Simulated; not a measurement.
# ICs2F6Sb, a composed functional: a self-consistent calculation at fixed positions

Program: an electronic-structure code (development build), plane waves with its own PAW datasets. The cell is a known structure type with other elements put in, at an estimated volume, with no exact symmetry. It was generated, and needn't be a real material.

## Input

Lengths are in Å, energies in eV and positions fractional. Keys for the starting density, mixing and convergence are left out.

```yaml
crystal:
  lattice:
    - [0.01826173, 4.96463036, 4.98977955]
    - [5.03726526, 0.01916512, 4.98887616]
    - [5.05418949, 4.9806512, 0.00224089]
  atoms:
    - { symbol: I, position: [0.499449, 0.505279, 0.494923] }
    - { symbol: Cs, position: [0.254061, 0.269013, 0.239843] }
    - { symbol: Cs, position: [0.723227, 0.761616, 0.753789] }
    - { symbol: F, position: [0.768035, 0.24147, 0.214503] }
    - { symbol: F, position: [0.248122, 0.781773, 0.22187] }
    - { symbol: F, position: [0.228933, 0.766435, 0.767451] }
    - { symbol: F, position: [0.772578, 0.254711, 0.743521] }
    - { symbol: F, position: [0.246412, 0.22868, 0.763599] }
    - { symbol: F, position: [0.771424, 0.780313, 0.220562] }
    - { symbol: Sb, position: [0.993714, 0.0074, 0.989979] }
kpoints:
  mp_grid: { grid: [3, 3, 3], shift: [0.0, 0.5, 0.0] }
magnetization:
  spin_polarized: false
scf:
  occupations: { method: gaussian, width: 0.0111 }
  lower_state_search: "off"
hamiltonian:
  pseudopotentials: { kind: paw }
  xc: { exchange: rpw86, correlation: pbe }
basis:
  ecutwfc: 420
```

## Result

- Free energy: -30446.8756 eV per cell, -3044.6876 eV per atom (its zero depends on the PAW datasets)
- Energy extrapolated to zero smearing: -30446.8749 eV per cell
- Valence electrons: 92
- k-points at the start of the run: 14
- Spin: not polarised

Electrons near each atom are the smooth valence density's integral over a sphere (radii in Å: I 1.40, Cs 1.40, F 0.96, Sb 1.40). The spheres may overlap, only waves up to 11 Å⁻¹ are summed, and the values aren't ionic charges.

| Atom | Electrons |
|---|---|
| I 1 | 14.81 |
| Cs 2 | 6.65 |
| Cs 3 | 6.65 |
| F 4 | 6.61 |
| F 5 | 6.60 |
| F 6 | 6.61 |
| F 7 | 6.61 |
| F 8 | 6.61 |
| F 9 | 6.62 |
| Sb 10 | 12.63 |

Long-wave Fourier components of the smooth valence density, as its integral over the cell times exp(-iG·r), in electrons:

| h k l | d, Å | Re | Im |
|---|---|---|---|
| 1 1 1 | 5.784 | 2.68 | 0.56 |
| 0 0 1 | 5.780 | 3.36 | 0.64 |
| 1 0 0 | 5.756 | 0.38 | 0.20 |
| 0 1 0 | 5.754 | 1.94 | -0.28 |
| 0 1 1 | 5.037 | 27.2 | 0.86 |
| 1 1 0 | 4.988 | 27.1 | -1.70 |
| 1 0 1 | 4.963 | 27.0 | 0.83 |
| 1 1 2 | 3.548 | 17.8 | 0.29 |
| 1 2 1 | 3.545 | 17.5 | -2.74 |
| 1 0 -1 | 3.544 | 17.7 | -0.47 |
| 1 -1 0 | 3.523 | 17.3 | 1.23 |
| 2 1 1 | 3.519 | 17.4 | 4.74 |
| 0 1 -1 | 3.517 | 17.8 | -0.20 |
| 1 2 2 | 3.037 | -3.69 | 0.30 |

This state isn't known to be the ground state.
